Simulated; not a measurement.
# Ga8P7Sb, PBE: a self-consistent calculation at fixed positions

Program: an electronic-structure code (development build), plane waves with its own PAW datasets. The cell is a crystal's, with a point defect. It was generated, and needn't be a real material.

## Input

Lengths are in Å, energies in eV and positions fractional. Keys for the starting density, mixing and convergence are left out.

```yaml
crystal:
  lattice:
    - [1.811514, 3.146901, -0.026506]
    - [-1.820463, 3.152068, -0.021291]
    - [-0.031136, -2.280193, 23.368557]
  atoms:
    - { symbol: Ga, position: [0.114923, 0.120121, 0.375506] }
    - { symbol: P, position: [0.028312, 0.026391, 0.092358] }
    - { symbol: P, position: [0.270231, 0.308735, 0.844224] }
    - { symbol: Ga, position: [0.010688, 0.001196, 0.000142] }
    - { symbol: P, position: [0.640159, 0.658354, 0.96698] }
    - { symbol: Ga, position: [0.254613, 0.22891, 0.749233] }
    - { symbol: Ga, position: [0.518742, 0.487596, 0.500434] }
    - { symbol: Ga, position: [0.621596, 0.637544, 0.877229] }
    - { symbol: Ga, position: [0.709756, 0.714124, 0.121079] }
    - { symbol: P, position: [0.530807, 0.523646, 0.593607] }
    - { symbol: P, position: [0.737208, 0.7347, 0.221599] }
    - { symbol: Ga, position: [0.871888, 0.884157, 0.624326] }
    - { symbol: P, position: [0.452792, 0.459814, 0.342331] }
    - { symbol: P, position: [0.909305, 0.888183, 0.716344] }
    - { symbol: Ga, position: [0.413175, 0.422687, 0.251481] }
    - { symbol: Sb, position: [0.161443, 0.149053, 0.468348] }
kpoints:
  mp_grid: { grid: [6, 6, 1], shift: [0.0, 0.5, 0.5] }
magnetization:
  spin_polarized: false
scf:
  occupations: { method: fermi_dirac }
  lower_state_search: "off"
hamiltonian:
  pseudopotentials: { kind: paw }
  xc: pbe
basis:
  ecutwfc: 420
```

## Result

- Free energy: -42035.0359 eV per cell, -2627.1897 eV per atom (its zero depends on the PAW datasets)
- Energy extrapolated to zero smearing: -42035.0340 eV per cell
- Valence electrons: 154
- k-points at the start of the run: 18
- Spin: not polarised

Electrons near each atom are the smooth valence density's integral over a sphere (radii in Å: Ga 1.40, P 1.39, Sb 1.40). The spheres may overlap, only waves up to 11 Å⁻¹ are summed, and the values aren't ionic charges.

| Atom | Electrons |
|---|---|
| Ga 1 | 13.01 |
| P 2 | 5.22 |
| P 3 | 5.08 |
| Ga 4 | 12.79 |
| P 5 | 5.18 |
| Ga 6 | 12.73 |
| Ga 7 | 13.34 |
| Ga 8 | 12.86 |
| Ga 9 | 12.70 |
| P 10 | 5.18 |
| P 11 | 5.05 |
| Ga 12 | 12.86 |
| P 13 | 5.18 |
| P 14 | 5.14 |
| Ga 15 | 12.90 |
| Sb 16 | 14.19 |

Long-wave Fourier components of the smooth valence density, as its integral over the cell times exp(-iG·r), in electrons:

| h k l | d, Å | Re | Im |
|---|---|---|---|
| 0 0 1 | 23.351 | -9.72 | -1.84 |
| 0 0 2 | 11.675 | 10.1 | 3.95 |
| 0 0 3 | 7.784 | -5.98 | -4.92 |
| 0 0 4 | 5.838 | 6.38 | 5.40 |
| 0 0 5 | 4.670 | -7.11 | -7.92 |
| 0 0 6 | 3.892 | -0.07 | 7.41 |
| 0 0 7 | 3.336 | -2.04 | -6.57 |
| 1 1 -1 | 3.148 | -2.85 | 4.74 |
| 0 1 0 | 3.146 | 1.63 | -3.30 |
| 0 1 -1 | 3.139 | 3.33 | 14.4 |
| 1 0 0 | 3.138 | -0.88 | -3.44 |
| 1 0 -1 | 3.133 | 3.49 | 13.1 |
| 1 1 0 | 3.132 | 4.91 | -15.9 |
| 1 1 -2 | 3.108 | -3.35 | -24.6 |

This state isn't known to be the ground state.
